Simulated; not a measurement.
# Nb2Co3Ni, PBE: a self-consistent calculation at fixed positions

Program: an electronic-structure code (development build), plane waves with its own PAW datasets. The cell is a crystal's, with a point defect. It was generated, and needn't be a real material.

## Input

Lengths are in Å, energies in eV and positions fractional. Keys for the starting density, mixing and convergence are left out.

```yaml
crystal:
  lattice:
    - [0.003916, 3.296117, 3.293687]
    - [3.290087, 0.003453, 3.29415]
    - [3.290658, 3.29715, 0.002883]
  atoms:
    - { symbol: Nb, position: [0.029101, 0.028641, 0.968306] }
    - { symbol: Nb, position: [0.268585, 0.272524, 0.158595] }
    - { symbol: Co, position: [0.582322, 0.611519, 0.65966] }
    - { symbol: Ni, position: [0.174811, 0.642414, 0.56057] }
    - { symbol: Co, position: [0.635274, 0.625253, 0.116876] }
    - { symbol: Co, position: [0.574822, 0.182195, 0.60797] }
kpoints:
  mp_grid: { grid: [5, 5, 5], shift: [0.0, 0.5, 0.0] }
magnetization:
  spin_polarized: false
scf:
  occupations: { method: fermi_dirac }
  lower_state_search: "off"
hamiltonian:
  pseudopotentials: { kind: paw }
  xc: pbe
basis:
  ecutwfc: 420
```

## Result

- Free energy: -30321.0974 eV per cell, -5053.5162 eV per atom (its zero depends on the PAW datasets)
- Energy extrapolated to zero smearing: -30320.9889 eV per cell
- Valence electrons: 95
- k-points at the start of the run: 63
- Spin: not polarised

Electrons near each atom are the smooth valence density's integral over a sphere (radii in Å: Nb 1.40, Co 1.39, Ni 1.38). The spheres may overlap, only waves up to 11 Å⁻¹ are summed, and the values aren't ionic charges.

| Atom | Electrons |
|---|---|
| Nb 1 | 11.66 |
| Nb 2 | 11.83 |
| Co 3 | 17.78 |
| Ni 4 | 18.92 |
| Co 5 | 17.63 |
| Co 6 | 17.95 |

Long-wave Fourier components of the smooth valence density, as its integral over the cell times exp(-iG·r), in electrons:

| h k l | d, Å | Re | Im |
|---|---|---|---|
| 1 1 1 | 3.805 | -15.9 | -12.8 |
| 0 0 1 | 3.801 | -8.92 | 11.3 |
| 0 1 0 | 3.800 | -17.0 | 7.92 |
| 1 0 0 | 3.799 | -19.7 | 0.38 |
| 1 0 1 | 3.295 | 5.73 | -1.15 |
| 1 1 0 | 3.292 | 9.87 | -0.18 |
| 0 1 1 | 3.288 | 5.72 | -3.73 |
| 2 1 1 | 2.330 | 8.97 | 1.99 |
| 1 1 2 | 2.329 | 7.75 | 10.7 |
| 0 1 -1 | 2.328 | 8.20 | -2.13 |
| 1 2 1 | 2.328 | 10.8 | -1.66 |
| 1 -1 0 | 2.326 | 11.1 | -3.01 |
| 1 0 -1 | 2.325 | 8.67 | 11.4 |
| 2 1 2 | 1.988 | 19.3 | -19.4 |

This state isn't known to be the ground state.
